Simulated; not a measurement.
# Fe2P2Se2, a composed functional: a self-consistent calculation at fixed positions

Program: an electronic-structure code (development build), plane waves with its own PAW datasets. The cell is a known structure type with other elements put in, at an estimated volume. It was generated, and needn't be a real material.

## Input

Lengths are in Å, energies in eV and positions fractional. Keys for the starting density, mixing and convergence are left out.

```yaml
crystal:
  lattice:
    - [0.0, 0.0, 4.717823]
    - [3.387908, 0.0, 0.0]
    - [1.693954, 6.033059, -2.358911]
  atoms:
    - { symbol: Fe, position: [0.6188, 0.8812, 0.2376], spin: 4.0 }
    - { symbol: Fe, position: [0.3812, 0.1188, 0.7624], spin: 4.0 }
    - { symbol: P, position: [0.221, 0.5, 0.0] }
    - { symbol: P, position: [0.779, 0.5, 0.0] }
    - { symbol: Se, position: [0.211, 0.789, 0.422] }
    - { symbol: Se, position: [0.789, 0.211, 0.578] }
kpoints:
  mp_grid: { grid: [3, 3, 2], shift: [0, 0, 0] }
magnetization:
  spin_polarized: true
scf:
  occupations: { method: fermi_dirac }
  lower_state_search: full
hamiltonian:
  pseudopotentials: { kind: paw }
  xc:
    exchange: pbe
    correlation: pbe
    exx: [{ coeff: 0.204, omega: 0.925 }, { coeff: 0.098 }]
basis:
  ecutwfc: 420
```

## Result

The hybrid ran on the mesh above. Its free energy and density were then corrected to a 4×6×3 mesh, by adding the change that a PBE run showed between the two meshes.

- Free energy: -21410.8492 eV per cell, -3568.4749 eV per atom (its zero depends on the PAW datasets)
- Valence electrons: 74
- Spin: collinear
- Total spin moment of the cell: about 0.0 μB

Electrons near each atom are the smooth valence density's integral over a sphere (radii in Å: Fe 1.40, P 1.39, Se 1.40). The spheres may overlap, only waves up to 11 Å⁻¹ are summed, and the values aren't ionic charges. The spin moments are the program's own, from other spheres that don't overlap.

| Atom | Electrons | Spin moment, μB |
|---|---|---|
| Fe 1 | 15.45 | 3.28 |
| Fe 2 | 15.45 | -3.28 |
| P 3 | 4.79 | -0.01 |
| P 4 | 4.79 | 0.01 |
| Se 5 | 14.99 | 0.06 |
| Se 6 | 14.99 | -0.06 |

Long-wave Fourier components of the smooth valence density, as its integral over the cell times exp(-iG·r), in electrons:

| h k l | d, Å | Re | Im |
|---|---|---|---|
| 0 0 1 | 6.033 | -15.3 | 0.00 |
| 1 0 0 | 4.394 | -12.2 | 0.00 |
| 1 0 -1 | 4.394 | -12.2 | 0.00 |
| 0 1 0 | 3.262 | 18.8 | 0.00 |
| 0 1 1 | 3.262 | 18.8 | 0.00 |
| 1 0 1 | 3.061 | 0.12 | 0.00 |
| 1 0 -2 | 3.061 | 0.12 | 0.00 |
| 0 0 2 | 3.017 | -6.92 | 0.00 |
| 1 1 0 | 2.752 | -1.53 | 0.00 |
| 1 -1 -1 | 2.752 | -1.53 | 0.00 |
| 0 1 2 | 2.591 | -28.3 | 0.00 |
| 0 1 -1 | 2.591 | -28.3 | 0.00 |
| 1 1 1 | 2.504 | -18.8 | 0.00 |
| 1 1 -1 | 2.504 | -18.8 | 0.00 |

This state isn't known to be the ground state.
